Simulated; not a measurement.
# Na4B2, PBE: a self-consistent calculation at fixed positions

Program: an electronic-structure code (development build), plane waves with its own PAW datasets. The cell is a known structure type with other elements put in, at an estimated volume. It was generated, and needn't be a real material.

## Input

Lengths are in Å, energies in eV and positions fractional. Keys for the starting density, mixing and convergence are left out.

```yaml
crystal:
  lattice:
    - [3.387488, 0.0, 0.0]
    - [0.0, 5.467466, 0.0]
    - [0.0, 0.0, 5.157267]
  atoms:
    - { symbol: Na, position: [0.0, 0.325, 0.261] }
    - { symbol: Na, position: [0.5, 0.175, 0.761] }
    - { symbol: Na, position: [0.0, 0.675, 0.739] }
    - { symbol: Na, position: [0.5, 0.825, 0.239] }
    - { symbol: B, position: [0.0, 0.0, 0.0] }
    - { symbol: B, position: [0.5, 0.5, 0.5] }
kpoints:
  mp_grid: { grid: [5, 4, 4], shift: [0.0, 0.5, 0.5] }
magnetization:
  spin_polarized: false
scf:
  occupations: { method: fermi_dirac }
  lower_state_search: "off"
hamiltonian:
  pseudopotentials: { kind: paw }
  xc: pbe
basis:
  ecutwfc: 420
```

## Result

- Free energy: -6247.8678 eV per cell, -1041.3113 eV per atom (its zero depends on the PAW datasets)
- Energy extrapolated to zero smearing: -6247.8151 eV per cell
- Valence electrons: 42
- k-points at the start of the run: 12
- Spin: not polarised

Electrons near each atom are the smooth valence density's integral over a sphere (radii in Å: Na 1.40, B 1.15). The spheres may overlap, only waves up to 11 Å⁻¹ are summed, and the values aren't ionic charges.

| Atom | Electrons |
|---|---|
| Na 1 | 8.70 |
| Na 2 | 8.70 |
| Na 3 | 8.70 |
| Na 4 | 8.70 |
| B 5 | 2.43 |
| B 6 | 2.43 |

Long-wave Fourier components of the smooth valence density, as its integral over the cell times exp(-iG·r), in electrons:

| h k l | d, Å | Re | Im |
|---|---|---|---|
| 0 1 1 | 3.752 | 4.72 | 0.00 |
| 0 1 -1 | 3.752 | 4.72 | 0.00 |
| 1 1 0 | 2.880 | -9.30 | 0.00 |
| 1 -1 0 | 2.880 | -9.30 | 0.00 |
| 1 0 1 | 2.831 | 0.64 | 0.00 |
| 1 0 -1 | 2.831 | 0.64 | 0.00 |
| 0 2 0 | 2.734 | -12.9 | 0.00 |
| 0 0 2 | 2.579 | -22.8 | 0.00 |
| 1 1 1 | 2.514 | -21.7 | 0.00 |
| 1 1 -1 | 2.514 | 21.7 | 0.00 |
| 1 -1 1 | 2.514 | 21.7 | 0.00 |
| 1 -1 -1 | 2.514 | -21.7 | 0.00 |
| 0 2 1 | 2.415 | 19.4 | 0.00 |
| 0 2 -1 | 2.415 | -19.4 | 0.00 |

This state isn't known to be the ground state.
